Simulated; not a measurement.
# CuCoP2O7, a composed functional +U: a self-consistent calculation at fixed positions

Program: an electronic-structure code (development build), plane waves with its own PAW datasets. The cell is a slab in vacuum. It was generated, and needn't be a real material.

## Input

Lengths are in Å, energies in eV and positions fractional. Keys for the starting density, mixing and convergence are left out.

```yaml
crystal:
  lattice:
    - [4.39967, 0.0, 0.0]
    - [0.649254, -5.294227, 0.0]
    - [0.0, 0.0, 21.40053714]
  atoms:
    - { symbol: Cu, position: [0.676177, 0.590928, 0.42243668], spin: 1.0 }
    - { symbol: Co, position: [0.594085, 0.051427, 0.51515232], spin: 3.0 }
    - { symbol: P, position: [0.139836, 0.574592, 0.54219721] }
    - { symbol: P, position: [0.112082, 0.029093, 0.39718629] }
    - { symbol: O, position: [0.859974, 0.704927, 0.49671178] }
    - { symbol: O, position: [0.34106, 0.374307, 0.50056299] }
    - { symbol: O, position: [0.28947, 0.790431, 0.57739403] }
    - { symbol: O, position: [0.013069, 0.33345, 0.56410499] }
    - { symbol: O, position: [0.371233, 0.899439, 0.44323579] }
    - { symbol: O, position: [0.717064, 0.10253, 0.60281371] }
    - { symbol: O, position: [0.873949, 0.20839, 0.43624224] }
kpoints:
  mp_grid: { grid: [4, 4, 1], shift: [0.0, 0.5, 0.0] }
magnetization:
  spin_polarized: true
scf:
  occupations: { method: fermi_dirac }
hamiltonian:
  pseudopotentials: { kind: paw }
  xc: { exchange: r2scan, correlation: pbe }
  hubbard:
    projectors: all-electron-ortho-atomic
    sites:
      - { species: Co, l: d, u_eff: 2.88 }
      - { species: Cu, l: d, u_eff: 2.2 }
efield:
  axis: 3
  dipole_correction: true
  amplitude: -0.272
basis:
  ecutwfc: 500
```

## Result

- Free energy: -17250.2348 eV per cell, -1568.2032 eV per atom (its zero depends on the PAW datasets)
- Energy extrapolated to zero smearing: -17250.2162 eV per cell
- Valence electrons: 88
- k-points at the start of the run: 8
- Spin: collinear
- Total spin moment of the cell: about 4.0 μB

Electrons near each atom are the smooth valence density's integral over a sphere (radii in Å: Cu 1.40, Co 1.39, P 1.39, O 0.95). The spheres may overlap, only waves up to 11 Å⁻¹ are summed, and the values aren't ionic charges. The spin moments are the program's own, from other spheres that don't overlap.

| Atom | Electrons | Spin moment, μB |
|---|---|---|
| Cu 1 | 18.49 | -0.07 |
| Co 2 | 16.33 | 2.70 |
| P 3 | 8.73 | 0.01 |
| P 4 | 6.28 | 0.01 |
| O 5 | 5.87 | 0.03 |
| O 6 | 5.84 | -0.27 |
| O 7 | 5.77 | 0.04 |
| O 8 | 5.75 | -0.30 |
| O 9 | 5.86 | 0.01 |
| O 10 | 5.19 | 1.47 |
| O 11 | 5.82 | 0.01 |

Long-wave Fourier components of the smooth valence density, as its integral over the cell times exp(-iG·r), in electrons:

| h k l | d, Å | Re | Im |
|---|---|---|---|
| 0 0 1 | 21.401 | -80.6 | -4.55 |
| 0 0 2 | 10.700 | 60.9 | 7.69 |
| 0 0 3 | 7.133 | -35.3 | -8.62 |
| 0 0 4 | 5.350 | 11.2 | 7.25 |
| 0 1 0 | 5.294 | 3.62 | 2.19 |
| 0 1 1 | 5.139 | 1.11 | 3.59 |
| 0 1 -1 | 5.139 | -7.87 | -7.20 |
| 0 1 2 | 4.745 | -4.65 | -8.78 |
| 0 1 -2 | 4.745 | 10.9 | 10.1 |
| 1 0 0 | 4.367 | -11.8 | 17.7 |
| 0 0 5 | 4.280 | 5.96 | -3.99 |
| 1 0 1 | 4.279 | 16.9 | -14.0 |
| 1 0 -1 | 4.279 | 6.10 | -18.0 |
| 0 1 3 | 4.251 | 5.32 | 12.3 |

This state isn't known to be the ground state.
